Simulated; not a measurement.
# TmO6C3H3, PBE: a self-consistent calculation at fixed positions

Program: an electronic-structure code (development build), plane waves with its own PAW datasets. The cell is a known structure type with other elements put in, then strained and with its atoms displaced. It was generated, and needn't be a real material.

## Input

Lengths are in Å, energies in eV and positions fractional. Keys for the starting density, mixing and convergence are left out.

```yaml
crystal:
  lattice:
    - [4.983123, 2.860773, 1.229876]
    - [-5.022761, 2.895177, 1.307178]
    - [0.009976, -5.796136, 1.359245]
  atoms:
    - { symbol: Tm, position: [0.48176, 0.498545, 0.485269] }
    - { symbol: O, position: [0.369519, 0.386018, 0.783039] }
    - { symbol: O, position: [0.780407, 0.370268, 0.375648] }
    - { symbol: O, position: [0.378957, 0.772038, 0.392999] }
    - { symbol: O, position: [0.076642, 0.072009, 0.815913] }
    - { symbol: O, position: [0.810424, 0.06107, 0.056986] }
    - { symbol: O, position: [0.081285, 0.818569, 0.077291] }
    - { symbol: C, position: [0.103132, 0.08804, 0.634833] }
    - { symbol: C, position: [0.630984, 0.105914, 0.096457] }
    - { symbol: C, position: [0.090057, 0.625185, 0.085984] }
    - { symbol: H, position: [0.878255, 0.859068, 0.377922] }
    - { symbol: H, position: [0.342, 0.870265, 0.86421] }
    - { symbol: H, position: [0.867035, 0.357695, 0.86857] }
kpoints:
  mp_grid: { grid: [5, 5, 5], shift: [0.5, 0.5, 0.0] }
magnetization:
  spin_polarized: false
scf:
  occupations: { method: fermi_dirac }
  lower_state_search: "off"
hamiltonian:
  pseudopotentials: { kind: paw }
  xc: pbe
basis:
  ecutwfc: 420
```

## Result

- Free energy: -17115.8241 eV per cell, -1316.6019 eV per atom (its zero depends on the PAW datasets)
- Energy extrapolated to zero smearing: -17115.5646 eV per cell
- Valence electrons: 74
- k-points at the start of the run: 63
- Spin: not polarised

Electrons near each atom are the smooth valence density's integral over a sphere (radii in Å: Tm 1.40, O 0.95, C 1.06, H 0.66). The spheres may overlap, only waves up to 11 Å⁻¹ are summed, and the values aren't ionic charges.

| Atom | Electrons |
|---|---|
| Tm 1 | 20.83 |
| O 2 | 6.06 |
| O 3 | 6.14 |
| O 4 | 5.95 |
| O 5 | 6.13 |
| O 6 | 5.98 |
| O 7 | 6.09 |
| C 8 | 6.34 |
| C 9 | 6.07 |
| C 10 | 5.85 |
| H 11 | 1.10 |
| H 12 | 0.98 |
| H 13 | 1.07 |

Long-wave Fourier components of the smooth valence density, as its integral over the cell times exp(-iG·r), in electrons:

| h k l | d, Å | Re | Im |
|---|---|---|---|
| 0 1 -1 | 5.021 | 17.7 | -2.57 |
| 1 -1 0 | 5.002 | 17.0 | 2.31 |
| 1 0 -1 | 4.991 | 17.1 | 0.43 |
| 0 0 1 | 3.581 | -9.49 | -2.99 |
| 0 1 0 | 3.559 | -9.63 | -2.12 |
| 1 0 0 | 3.520 | -9.47 | -4.75 |
| 1 -1 -1 | 2.928 | -13.3 | -15.8 |
| 1 -2 1 | 2.898 | 1.37 | 4.40 |
| 1 -1 1 | 2.897 | -14.2 | 12.1 |
| 1 1 -2 | 2.891 | 3.39 | 0.23 |
| 2 -1 -1 | 2.880 | 1.17 | 0.68 |
| 1 1 -1 | 2.868 | -14.5 | 15.0 |
| 1 0 -2 | 2.536 | -12.4 | 11.5 |
| 0 1 -2 | 2.530 | -12.1 | 13.8 |

This state isn't known to be the ground state.
